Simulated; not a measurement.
# S8PbMo6, PBE: a self-consistent calculation at fixed positions

Program: an electronic-structure code (development build), plane waves with its own PAW datasets. The cell is a slab in vacuum. It was generated, and needn't be a real material.

## Input

Lengths are in Å, energies in eV and positions fractional. Keys for the starting density, mixing and convergence are left out.

```yaml
crystal:
  lattice:
    - [6.625301, 0.0, 0.0]
    - [0.175111, -6.611356, 0.0]
    - [0.0, 0.0, 24.33313891]
  atoms:
    - { symbol: S, position: [0.231265, 0.277504, 0.52158251] }
    - { symbol: S, position: [0.748004, 0.760397, 0.38656034] }
    - { symbol: S, position: [0.107922, 0.385354, 0.38265167] }
    - { symbol: S, position: [0.375444, 0.753466, 0.48479855] }
    - { symbol: S, position: [0.715782, 0.151164, 0.55136653] }
    - { symbol: S, position: [0.846984, 0.624348, 0.52060009] }
    - { symbol: S, position: [0.599319, 0.275804, 0.41943096] }
    - { symbol: S, position: [0.215228, 0.903383, 0.61734833] }
    - { symbol: Pb, position: [0.97392, 0.984467, 0.44785734] }
    - { symbol: Mo, position: [0.376751, 0.258971, 0.61164375] }
    - { symbol: Mo, position: [0.19953, 0.568884, 0.56589967] }
    - { symbol: Mo, position: [0.527504, 0.424841, 0.51983097] }
    - { symbol: Mo, position: [0.54748, 0.786896, 0.57541872] }
    - { symbol: Mo, position: [0.742633, 0.451651, 0.61246892] }
    - { symbol: Mo, position: [0.445544, 0.586728, 0.38639063] }
kpoints:
  mp_grid: { grid: [3, 3, 1], shift: [0.0, 0.5, 0.0] }
magnetization:
  spin_polarized: false
scf:
  occupations: { method: fermi_dirac }
hamiltonian:
  pseudopotentials: { kind: paw }
  xc: pbe
basis:
  ecutwfc: 420
```

## Result

- Free energy: -48854.9524 eV per cell, -3256.9968 eV per atom (its zero depends on the PAW datasets)
- Energy extrapolated to zero smearing: -48854.7274 eV per cell
- Valence electrons: 146
- k-points at the start of the run: 5
- Spin: not polarised

Electrons near each atom are the smooth valence density's integral over a sphere (radii in Å: S 1.32, Pb 1.40, Mo 1.40). The spheres may overlap, only waves up to 11 Å⁻¹ are summed, and the values aren't ionic charges.

| Atom | Electrons |
|---|---|
| S 1 | 5.74 |
| S 2 | 5.26 |
| S 3 | 5.02 |
| S 4 | 5.35 |
| S 5 | 5.43 |
| S 6 | 5.36 |
| S 7 | 5.18 |
| S 8 | 5.28 |
| Pb 9 | 11.81 |
| Mo 10 | 12.58 |
| Mo 11 | 12.85 |
| Mo 12 | 13.14 |
| Mo 13 | 12.55 |
| Mo 14 | 12.51 |
| Mo 15 | 12.32 |

Long-wave Fourier components of the smooth valence density, as its integral over the cell times exp(-iG·r), in electrons:

| h k l | d, Å | Re | Im |
|---|---|---|---|
| 0 0 1 | 24.333 | -125 | 14.1 |
| 0 0 2 | 12.167 | 72.9 | -24.0 |
| 0 0 3 | 8.111 | -13.9 | 27.2 |
| 1 0 0 | 6.623 | -28.9 | -4.02 |
| 0 1 0 | 6.611 | -31.5 | 2.06 |
| 1 0 1 | 6.391 | 26.8 | -3.90 |
| 1 0 -1 | 6.391 | 21.4 | 10.1 |
| 0 1 1 | 6.380 | 32.2 | -5.76 |
| 0 1 -1 | 6.380 | 19.7 | 1.36 |
| 0 0 4 | 6.083 | -27.4 | -24.0 |
| 1 0 2 | 5.817 | -16.7 | 11.5 |
| 1 0 -2 | 5.817 | -7.56 | -13.6 |
| 0 1 2 | 5.809 | -20.6 | 10.8 |
| 0 1 -2 | 5.809 | -4.00 | -6.08 |

This state isn't known to be the ground state.
